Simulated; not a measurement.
# S2Ho2, r2SCAN: a self-consistent calculation at fixed positions

Program: an electronic-structure code (development build), plane waves with its own PAW datasets. The cell is a known structure type with other elements put in, at an estimated volume. It was generated, and needn't be a real material.

## Input

Lengths are in Å, energies in eV and positions fractional. Keys for the starting density, mixing and convergence are left out.

```yaml
crystal:
  lattice:
    - [0.0, 2.762586, 2.762586]
    - [5.525172, 0.0, 5.525172]
    - [2.762586, 2.762586, 0.0]
  atoms:
    - { symbol: S, position: [0.5, 0.25, 0.5] }
    - { symbol: S, position: [0.5, 0.75, 0.5] }
    - { symbol: Ho, position: [0.0, 0.0, 0.0], spin: 4.0 }
    - { symbol: Ho, position: [0.0, 0.5, 0.0], spin: -4.0 }
kpoints:
  mp_grid: { grid: [6, 3, 6], shift: [0.0, 0.0, 0.0] }
magnetization:
  spin_polarized: true
scf:
  occupations: { method: gaussian, width: 0.0454 }
hamiltonian:
  pseudopotentials: { kind: paw }
  xc: r2scan
basis:
  ecutwfc: 500
```

## Result

- Free energy: -24485.1973 eV per cell, -6121.2993 eV per atom (its zero depends on the PAW datasets)
- Energy extrapolated to zero smearing: -24485.1923 eV per cell
- Valence electrons: 54
- k-points at the start of the run: 56 (the crystal's symmetry wasn't imposed)
- Spin: collinear
- Total spin moment of the cell: about 0.0 μB

Electrons near each atom are the smooth valence density's integral over a sphere (radii in Å: S 1.32, Ho 1.40). The spheres may overlap, only waves up to 11 Å⁻¹ are summed, and the values aren't ionic charges. The spin moments are the program's own, from other spheres that don't overlap.

| Atom | Electrons | Spin moment, μB |
|---|---|---|
| S 1 | 5.54 | 0.00 |
| S 2 | 5.54 | 0.00 |
| Ho 3 | 18.97 | 3.48 |
| Ho 4 | 18.97 | -3.48 |

Long-wave Fourier components of the smooth valence density, as its integral over the cell times exp(-iG·r), in electrons:

| h k l | d, Å | Re | Im |
|---|---|---|---|
| 0 0 1 | 3.190 | 22.3 | 0.00 |
| 0 2 0 | 3.190 | 22.3 | 0.00 |
| 1 0 0 | 3.190 | 22.3 | 0.00 |
| 1 2 1 | 3.190 | 22.3 | 0.00 |
| 0 2 1 | 2.763 | 30.2 | 0.00 |
| 1 0 1 | 2.763 | 30.2 | 0.00 |
| 1 2 0 | 2.763 | 30.2 | 0.00 |
| 0 2 -1 | 1.953 | 19.6 | 0.00 |
| 1 0 -1 | 1.953 | 19.6 | 0.00 |
| 1 2 2 | 1.953 | 19.6 | 0.00 |
| 1 4 1 | 1.953 | 19.6 | 0.00 |
| 1 -2 0 | 1.953 | 19.6 | 0.00 |
| 2 2 1 | 1.953 | 19.6 | 0.00 |
| 0 2 2 | 1.666 | 14.3 | 0.00 |

This state isn't known to be the ground state. An open f shell has many self-consistent states, and a run often ends in a higher one.
